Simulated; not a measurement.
# Ba2H6Bi2, a composed functional: a self-consistent calculation at fixed positions

Program: an electronic-structure code (development build), plane waves with its own PAW datasets. The cell is a known structure type with other elements put in, at an estimated volume. It was generated, and needn't be a real material.

## Input

Lengths are in Å, energies in eV and positions fractional. Keys for the starting density, mixing and convergence are left out.

```yaml
crystal:
  lattice:
    - [3.0346, 3.03157, 4.282515]
    - [3.0346, -3.03157, 4.282515]
    - [3.077947, 3.03157, -4.282515]
  atoms:
    - { symbol: Ba, position: [0.2506, 0.5085, 0.2579] }
    - { symbol: Ba, position: [0.7494, 0.4915, 0.7421] }
    - { symbol: H, position: [0.2602, 0.0698, 0.8096] }
    - { symbol: H, position: [0.7398, 0.9302, 0.1904] }
    - { symbol: Bi, position: [0.0, 0.0, 0.0] }
    - { symbol: H, position: [0.2165, 0.0063, 0.298] }
    - { symbol: H, position: [0.2917, 0.4855, 0.702] }
    - { symbol: H, position: [0.7835, 0.9937, 0.702] }
    - { symbol: H, position: [0.7083, 0.5145, 0.298] }
    - { symbol: Bi, position: [0.5, 0.0, 0.5] }
kpoints:
  mp_grid: { grid: [2, 3, 2], shift: [0, 0, 0] }
magnetization:
  spin_polarized: false
scf:
  occupations: { method: gaussian, width: 0.0339 }
hamiltonian:
  pseudopotentials: { kind: paw }
  xc:
    exchange: pbe
    correlation: pbe
    exx: { coeff: 0.352, omega: 0.253 }
basis:
  ecutwfc: 420
```

## Result

The hybrid ran on the mesh above. Its free energy and density were then corrected to a 4×4×4 mesh, by adding the change that a PBE run showed between the two meshes.

- Free energy: -36810.0005 eV per cell, -3681.0000 eV per atom (its zero depends on the PAW datasets)
- Valence electrons: 56
- k-points at the start of the run: 8
- Spin: not polarised

Electrons near each atom are the smooth valence density's integral over a sphere (radii in Å: Ba 1.40, H 0.66, Bi 1.40). The spheres may overlap, only waves up to 11 Å⁻¹ are summed, and the values aren't ionic charges.

| Atom | Electrons |
|---|---|
| Ba 1 | 7.39 |
| Ba 2 | 7.39 |
| H 3 | 0.61 |
| H 4 | 0.61 |
| Bi 5 | 12.94 |
| H 6 | 0.61 |
| H 7 | 0.61 |
| H 8 | 0.61 |
| H 9 | 0.61 |
| Bi 10 | 13.00 |

Long-wave Fourier components of the smooth valence density, as its integral over the cell times exp(-iG·r), in electrons:

| h k l | d, Å | Re | Im |
|---|---|---|---|
| 0 0 1 | 4.987 | -1.03 | 0.00 |
| 1 1 0 | 4.963 | 0.55 | 0.00 |
| 0 1 -1 | 4.949 | -0.20 | 0.00 |
| 1 0 0 | 4.949 | -0.20 | 0.00 |
| 0 1 0 | 4.305 | 11.8 | 0.00 |
| 1 0 1 | 4.305 | 11.8 | 0.00 |
| 1 1 -1 | 4.282 | 11.6 | 0.00 |
| 1 1 1 | 3.056 | 21.2 | 0.00 |
| 0 1 -2 | 3.041 | 21.7 | 0.00 |
| 1 0 -1 | 3.041 | 21.7 | 0.00 |
| 1 -1 1 | 3.032 | 21.5 | 0.00 |
| 1 2 -1 | 3.031 | 21.7 | 0.00 |
| 2 1 0 | 3.031 | 21.7 | 0.00 |
| 0 1 1 | 2.604 | 1.52 | 0.00 |

This state isn't known to be the ground state.
